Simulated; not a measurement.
# Pb2Ni3S2, r2SCAN: a self-consistent calculation at fixed positions

Program: an electronic-structure code (development build), plane waves with its own PAW datasets. The cell is strained, with displaced atoms. It was generated, and needn't be a real material.

## Input

Lengths are in Å, energies in eV and positions fractional. Keys for the starting density, mixing and convergence are left out.

```yaml
crystal:
  lattice:
    - [2.727321, -1.540226, -4.503132]
    - [0.036356, 3.134793, -4.500078]
    - [2.74317, 1.591356, 4.49476]
  atoms:
    - { symbol: Pb, position: [0.056805, 0.038447, 0.044879] }
    - { symbol: Pb, position: [0.524501, 0.473846, 0.481154] }
    - { symbol: Ni, position: [0.45827, 0.004188, 0.486667] }
    - { symbol: Ni, position: [0.964966, 0.565198, 0.570863] }
    - { symbol: Ni, position: [0.965048, 0.012543, 0.465918] }
    - { symbol: S, position: [0.32703, 0.236276, 0.821435] }
    - { symbol: S, position: [0.693131, 0.709811, 0.099866] }
kpoints:
  mp_grid: { grid: [4, 4, 4], shift: [0.0, 0.0, 0.0] }
magnetization:
  spin_polarized: false
scf:
  occupations: { method: cold, width: 0.0111 }
  lower_state_search: "off"
hamiltonian:
  pseudopotentials: { kind: paw }
  xc: r2scan
basis:
  ecutwfc: 500
```

## Result

- Free energy: -43189.3337 eV per cell, -6169.9048 eV per atom (its zero depends on the PAW datasets)
- Energy extrapolated to zero smearing: -43189.3336 eV per cell
- Valence electrons: 94
- k-points at the start of the run: 36
- Spin: not polarised

Electrons near each atom are the smooth valence density's integral over a sphere (radii in Å: Pb 1.40, Ni 1.38, S 1.32). The spheres may overlap, only waves up to 11 Å⁻¹ are summed, and the values aren't ionic charges.

| Atom | Electrons |
|---|---|
| Pb 1 | 12.14 |
| Pb 2 | 12.17 |
| Ni 3 | 18.49 |
| Ni 4 | 17.79 |
| Ni 5 | 17.90 |
| S 6 | 5.84 |
| S 7 | 5.38 |

Long-wave Fourier components of the smooth valence density, as its integral over the cell times exp(-iG·r), in electrons:

| h k l | d, Å | Re | Im |
|---|---|---|---|
| 1 1 -1 | 4.499 | 13.1 | 5.70 |
| 0 0 1 | 4.491 | -40.5 | -0.61 |
| 0 1 0 | 4.439 | 16.1 | 0.42 |
| 1 0 0 | 4.433 | 11.6 | 1.01 |
| 1 1 0 | 3.899 | -3.91 | -4.41 |
| 1 0 -1 | 3.856 | -0.54 | -7.75 |
| 0 1 -1 | 3.847 | -1.74 | 7.85 |
| 1 1 -2 | 2.751 | 5.50 | -16.0 |
| 2 1 -1 | 2.742 | 2.73 | -8.06 |
| 1 2 -1 | 2.742 | 3.99 | 2.54 |
| 0 1 1 | 2.741 | -2.21 | -12.5 |
| 1 0 1 | 2.735 | 1.77 | -2.04 |
| 1 -1 0 | 2.697 | 6.26 | -11.3 |
| 2 2 -1 | 2.352 | -37.7 | -10.0 |

This state isn't known to be the ground state.
